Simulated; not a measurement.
# CaAs2, r2SCAN: a self-consistent calculation at fixed positions

Program: an electronic-structure code (development build), plane waves with its own PAW datasets. The cell is a known structure type with other elements put in, at an estimated volume. It was generated, and needn't be a real material.

## Input

Lengths are in Å, energies in eV and positions fractional. Keys for the starting density, mixing and convergence are left out.

```yaml
crystal:
  lattice:
    - [0.0, 3.123453, 3.123453]
    - [3.123453, 0.0, 3.123453]
    - [3.123453, 3.123453, 0.0]
  atoms:
    - { symbol: Ca, position: [0.0, 0.0, 0.0] }
    - { symbol: As, position: [0.25, 0.25, 0.25] }
    - { symbol: As, position: [0.75, 0.75, 0.75] }
kpoints:
  mp_grid: { grid: [5, 5, 5], shift: [0.0, 0.0, 0.0] }
magnetization:
  spin_polarized: false
scf:
  occupations: { method: fermi_dirac }
  lower_state_search: "off"
hamiltonian:
  pseudopotentials: { kind: paw }
  xc: r2scan
basis:
  ecutwfc: 500
```

## Result

- Free energy: -11550.8759 eV per cell, -3850.2920 eV per atom (its zero depends on the PAW datasets)
- Energy extrapolated to zero smearing: -11550.8393 eV per cell
- Valence electrons: 40
- k-points at the start of the run: 10
- Spin: not polarised

Electrons near each atom are the smooth valence density's integral over a sphere (radii in Å: Ca 1.40, As 1.40). The spheres may overlap, only waves up to 11 Å⁻¹ are summed, and the values aren't ionic charges.

| Atom | Electrons |
|---|---|
| Ca 1 | 8.88 |
| As 2 | 14.05 |
| As 3 | 14.05 |

Long-wave Fourier components of the smooth valence density, as its integral over the cell times exp(-iG·r), in electrons:

| h k l | d, Å | Re | Im |
|---|---|---|---|
| 0 0 1 | 3.607 | 6.47 | 0.00 |
| 0 1 0 | 3.607 | 6.47 | 0.00 |
| 1 0 0 | 3.607 | 6.47 | 0.00 |
| 1 1 1 | 3.607 | 6.47 | 0.00 |
| 0 1 1 | 3.123 | -14.8 | 0.00 |
| 1 0 1 | 3.123 | -14.8 | 0.00 |
| 1 1 0 | 3.123 | -14.8 | 0.00 |
| 0 1 -1 | 2.209 | 19.8 | 0.00 |
| 1 0 -1 | 2.209 | 19.8 | 0.00 |
| 1 1 2 | 2.209 | 19.8 | 0.00 |
| 1 2 1 | 2.209 | 19.8 | 0.00 |
| 1 -1 0 | 2.209 | 19.8 | 0.00 |
| 2 1 1 | 2.209 | 19.8 | 0.00 |
| 0 1 2 | 1.883 | 3.24 | 0.00 |

This state isn't known to be the ground state.
